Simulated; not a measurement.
# Ni2Hf4, r2SCAN: a self-consistent calculation at fixed positions

Program: an electronic-structure code (development build), plane waves with its own PAW datasets. The cell is a crystal's, with a point defect. It was generated, and needn't be a real material.

## Input

Lengths are in Å, energies in eV and positions fractional. Keys for the starting density, mixing and convergence are left out.

```yaml
crystal:
  lattice:
    - [-3.274372, 3.212846, 2.748028]
    - [3.26458, -3.135256, 2.641462]
    - [3.346783, 3.207667, -2.653404]
  atoms:
    - { symbol: Ni, position: [0.280622, 0.264514, 0.999135] }
    - { symbol: Hf, position: [0.726872, 0.728698, 0.969114] }
    - { symbol: Ni, position: [0.645772, 0.11681, 0.78073] }
    - { symbol: Hf, position: [0.126716, 0.314821, 0.475095] }
    - { symbol: Hf, position: [0.291647, 0.813624, 0.145918] }
    - { symbol: Hf, position: [0.808072, 0.63294, 0.470266] }
kpoints:
  mp_grid: { grid: [4, 4, 4], shift: [0.0, 0.0, 0.5] }
magnetization:
  spin_polarized: false
scf:
  occupations: { method: fermi_dirac, width: 0.0973 }
  lower_state_search: "off"
hamiltonian:
  pseudopotentials: { kind: paw }
  xc: r2scan
basis:
  ecutwfc: 500
```

## Result

- Free energy: -74621.4682 eV per cell, -12436.9114 eV per atom (its zero depends on the PAW datasets)
- Energy extrapolated to zero smearing: -74621.3704 eV per cell
- Valence electrons: 140
- k-points at the start of the run: 32
- Spin: not polarised

Electrons near each atom are the smooth valence density's integral over a sphere (radii in Å: Ni 1.38, Hf 1.40). The spheres may overlap, only waves up to 11 Å⁻¹ are summed, and the values aren't ionic charges.

| Atom | Electrons |
|---|---|
| Ni 1 | 17.86 |
| Hf 2 | 24.46 |
| Ni 3 | 17.35 |
| Hf 4 | 23.95 |
| Hf 5 | 23.93 |
| Hf 6 | 24.04 |

Long-wave Fourier components of the smooth valence density, as its integral over the cell times exp(-iG·r), in electrons:

| h k l | d, Å | Re | Im |
|---|---|---|---|
| 0 0 1 | 4.657 | 10.8 | -4.61 |
| 1 -1 0 | 4.554 | 18.3 | -0.72 |
| 1 0 0 | 4.187 | 1.08 | 2.21 |
| 1 0 -1 | 4.185 | -2.01 | 0.03 |
| 0 1 0 | 4.168 | -6.69 | 10.2 |
| 0 1 -1 | 4.068 | 3.29 | 9.68 |
| 1 -1 -1 | 3.305 | 8.40 | -4.61 |
| 1 -1 1 | 3.209 | -1.54 | -1.40 |
| 1 1 -1 | 2.694 | 31.4 | 14.1 |
| 0 1 1 | 2.609 | 35.4 | 19.5 |
| 1 0 1 | 2.589 | -48.4 | -15.3 |
| 1 0 -2 | 2.587 | 45.0 | -6.03 |
| 2 -1 -1 | 2.580 | -54.6 | 4.34 |
| 2 -1 0 | 2.557 | 31.1 | 14.8 |

This state isn't known to be the ground state.
